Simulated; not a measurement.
# BaGeAlH, LDA with spin-orbit coupling: a self-consistent calculation at fixed positions

Program: an electronic-structure code (development build), plane waves with its own PAW datasets. The cell is a crystal's, with a point defect. It was generated, and needn't be a real material.

## Input

Lengths are in Å, energies in eV and positions fractional. Keys for the starting density, mixing and convergence are left out.

```yaml
crystal:
  lattice:
    - [2.171172, 3.778222, 0.024616]
    - [-2.118344, 3.747722, 0.0141]
    - [0.012625, 0.026835, 5.320411]
  atoms:
    - { symbol: Ba, position: [0.0464, 0.990291, 0.994108] }
    - { symbol: Ge, position: [0.682034, 0.672037, 0.541475] }
    - { symbol: Al, position: [0.354874, 0.35402, 0.435965] }
    - { symbol: H, position: [0.665024, 0.659632, 0.862173] }
kpoints:
  mp_grid: { grid: [5, 5, 4], shift: [0.5, 0.0, 0.5] }
magnetization:
  noncollinear: true
  spin_orbit: true
scf:
  occupations: { method: fermi_dirac, width: 0.1033 }
hamiltonian:
  pseudopotentials: { kind: paw_fr }
  xc: lda
basis:
  ecutwfc: 420
```

## Result

- Free energy: -10529.8658 eV per cell, -2632.4664 eV per atom (its zero depends on the PAW datasets)
- Energy extrapolated to zero smearing: -10529.8574 eV per cell
- Valence electrons: 28
- k-points at the start of the run: 50
- Spin: spinor wavefunctions, with every site's spin moment under 0.01 μB

Electrons near each atom are the smooth valence density's integral over a sphere (radii in Å: Ba 1.40, Ge 1.40, Al 1.40, H 0.66). The spheres may overlap, only waves up to 11 Å⁻¹ are summed, and the values aren't ionic charges.

| Atom | Electrons |
|---|---|
| Ba 1 | 7.40 |
| Ge 2 | 13.08 |
| Al 3 | 2.13 |
| H 4 | 0.66 |

Long-wave Fourier components of the smooth valence density, as the integral over the cell of the density times exp(-iG·r), in electrons:

| h k l | d, Å | Re | Im |
|---|---|---|---|
| 0 0 1 | 5.320 | -6.10 | 3.33 |
| 1 1 0 | 3.763 | -2.57 | -9.39 |
| 1 0 0 | 3.749 | -0.98 | 8.32 |
| 0 1 0 | 3.704 | -1.43 | 9.63 |
| 1 1 1 | 3.087 | 12.0 | 4.28 |
| 1 0 1 | 3.078 | 4.49 | -9.90 |
| 1 1 -1 | 3.057 | 6.36 | 7.41 |
| 1 0 -1 | 3.051 | 10.3 | -7.83 |
| 0 1 1 | 3.041 | 5.09 | -8.52 |
| 0 1 -1 | 3.038 | 10.8 | -6.20 |
| 0 0 2 | 2.660 | 10.5 | -3.53 |
| 1 1 2 | 2.183 | -5.19 | -3.47 |
| 1 0 2 | 2.179 | 1.76 | 7.22 |
| 2 1 0 | 2.179 | 9.22 | -2.40 |

This state isn't known to be the ground state.
